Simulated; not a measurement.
# Te6Cr2Ge2, PBE: a self-consistent calculation at fixed positions

Program: an electronic-structure code (development build), plane waves with its own PAW datasets. The cell is strained, with displaced atoms. It was generated, and needn't be a real material.

## Input

Lengths are in Å, energies in eV and positions fractional. Keys for the starting density, mixing and convergence are left out.

```yaml
crystal:
  lattice:
    - [6.892249, -0.011754, -0.042007]
    - [-3.456304, 5.929548, 0.038539]
    - [-3.49156, 2.000699, 6.935868]
  atoms:
    - { symbol: Te, position: [0.90427, 0.716606, 0.758523] }
    - { symbol: Te, position: [0.297119, 0.460888, 0.746063] }
    - { symbol: Te, position: [0.53776, 0.08762, 0.726594] }
    - { symbol: Te, position: [0.088476, 0.290175, 0.252067] }
    - { symbol: Te, position: [0.716666, 0.544392, 0.239974] }
    - { symbol: Te, position: [0.464715, 0.941792, 0.280907] }
    - { symbol: Cr, position: [0.344661, 0.648027, 0.000434] }
    - { symbol: Cr, position: [0.675251, 0.314944, 0.020794] }
    - { symbol: Ge, position: [0.072364, 0.957706, 0.184032] }
    - { symbol: Ge, position: [0.936045, 0.069293, 0.820694] }
kpoints:
  mp_grid: { grid: [3, 3, 3], shift: [0.5, 0.5, 0.0] }
magnetization:
  spin_polarized: false
scf:
  occupations: { method: fermi_dirac }
  lower_state_search: "off"
hamiltonian:
  pseudopotentials: { kind: paw }
  xc: pbe
basis:
  ecutwfc: 420
```

## Result

- Free energy: -57223.4904 eV per cell, -5722.3490 eV per atom (its zero depends on the PAW datasets)
- Energy extrapolated to zero smearing: -57223.2333 eV per cell
- Valence electrons: 152
- k-points at the start of the run: 14
- Spin: not polarised

Electrons near each atom are the smooth valence density's integral over a sphere (radii in Å: Te 1.40, Cr 1.40, Ge 1.40). The spheres may overlap, only waves up to 11 Å⁻¹ are summed, and the values aren't ionic charges.

| Atom | Electrons |
|---|---|
| Te 1 | 14.11 |
| Te 2 | 14.10 |
| Te 3 | 14.08 |
| Te 4 | 14.16 |
| Te 5 | 14.13 |
| Te 6 | 14.12 |
| Cr 7 | 13.03 |
| Cr 8 | 13.14 |
| Ge 9 | 13.08 |
| Ge 10 | 13.02 |

Long-wave Fourier components of the smooth valence density, as the integral over the cell of the density times exp(-iG·r), in electrons:

| h k l | d, Å | Re | Im |
|---|---|---|---|
| 0 0 1 | 6.909 | 32.5 | -1.73 |
| 1 -1 -1 | 5.754 | 9.37 | -0.91 |
| 1 0 0 | 5.706 | -0.45 | 1.22 |
| 0 1 0 | 5.687 | 2.68 | -5.04 |
| 1 0 -1 | 5.176 | 4.32 | 2.91 |
| 0 1 1 | 5.156 | -8.26 | -1.66 |
| 1 -1 0 | 5.140 | 1.93 | 0.98 |
| 1 -1 -2 | 3.938 | -3.12 | 3.71 |
| 1 0 1 | 3.893 | -1.05 | 1.46 |
| 0 1 -1 | 3.889 | -5.23 | -0.34 |
| 0 0 2 | 3.454 | -54.8 | -1.81 |
| 2 -1 -1 | 3.446 | 10.7 | -2.54 |
| 1 -2 -1 | 3.431 | 12.1 | -2.87 |
| 1 1 0 | 3.421 | 9.37 | 0.39 |

This state isn't known to be the ground state. Spin polarisation was switched off, and a magnetic state may lie much lower.
